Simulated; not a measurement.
# Pr2B2Rh6, PBE: a self-consistent calculation at fixed positions

Program: an electronic-structure code (development build), plane waves with its own PAW datasets. The cell is disordered. It was generated, and needn't be a real material.

## Input

Lengths are in Å, energies in eV and positions fractional. Keys for the starting density, mixing and convergence are left out.

```yaml
crystal:
  lattice:
    - [5.302413, 0.78528, 0.374552]
    - [-0.100547, 5.640744, -0.933243]
    - [0.07617, 0.026671, 5.664024]
  atoms:
    - { symbol: Pr, position: [0.970647, 0.522349, 0.424908] }
    - { symbol: Pr, position: [0.699847, 0.143668, 0.669268] }
    - { symbol: B, position: [0.08714, 0.866889, 0.718789] }
    - { symbol: B, position: [0.602764, 0.05126, 0.238658] }
    - { symbol: Rh, position: [0.950287, 0.842254, 0.087518] }
    - { symbol: Rh, position: [0.617316, 0.655702, 0.869635] }
    - { symbol: Rh, position: [0.310511, 0.862079, 0.370729] }
    - { symbol: Rh, position: [0.316543, 0.041789, 0.992177] }
    - { symbol: Rh, position: [0.224742, 0.459683, 0.91212] }
    - { symbol: Rh, position: [0.496612, 0.429522, 0.25419] }
kpoints:
  mp_grid: { grid: [4, 3, 3], shift: [0.5, 0.0, 0.0] }
magnetization:
  spin_polarized: false
scf:
  occupations: { method: fermi_dirac }
  lower_state_search: "off"
hamiltonian:
  pseudopotentials: { kind: paw }
  xc: pbe
basis:
  ecutwfc: 420
```

## Result

- Free energy: -52597.0480 eV per cell, -5259.7048 eV per atom (its zero depends on the PAW datasets)
- Energy extrapolated to zero smearing: -52596.6317 eV per cell
- Valence electrons: 134
- k-points at the start of the run: 18
- Spin: not polarised

Electrons near each atom are the smooth valence density's integral over a sphere (radii in Å: Pr 1.40, B 1.15, Rh 1.40). The spheres may overlap, only waves up to 11 Å⁻¹ are summed, and the values aren't ionic charges.

| Atom | Electrons |
|---|---|
| Pr 1 | 10.60 |
| Pr 2 | 10.56 |
| B 3 | 2.75 |
| B 4 | 2.95 |
| Rh 5 | 16.62 |
| Rh 6 | 16.29 |
| Rh 7 | 16.44 |
| Rh 8 | 16.63 |
| Rh 9 | 16.35 |
| Rh 10 | 16.39 |

Long-wave Fourier components of the smooth valence density, as the integral over the cell of the density times exp(-iG·r), in electrons:

| h k l | d, Å | Re | Im |
|---|---|---|---|
| 0 1 0 | 5.597 | -3.79 | 16.6 |
| 0 0 1 | 5.562 | 25.4 | -9.78 |
| 1 0 0 | 5.309 | -13.9 | -16.1 |
| 0 1 -1 | 4.331 | -3.37 | 7.71 |
| 1 1 0 | 4.131 | 3.18 | 4.39 |
| 1 0 1 | 4.057 | -11.8 | -8.38 |
| 1 0 -1 | 3.655 | 7.43 | -10.4 |
| 0 1 1 | 3.647 | 6.25 | 2.73 |
| 1 -1 0 | 3.622 | 5.68 | -14.6 |
| 1 1 -1 | 3.390 | -13.3 | 17.9 |
| 1 -1 1 | 3.323 | 10.4 | -1.31 |
| 1 1 1 | 3.248 | -7.07 | -5.29 |
| 1 -1 -1 | 2.812 | 42.4 | -2.60 |
| 0 2 0 | 2.799 | 19.0 | 11.6 |

This state isn't known to be the ground state. Spin polarisation was switched off, and a magnetic state may lie much lower.
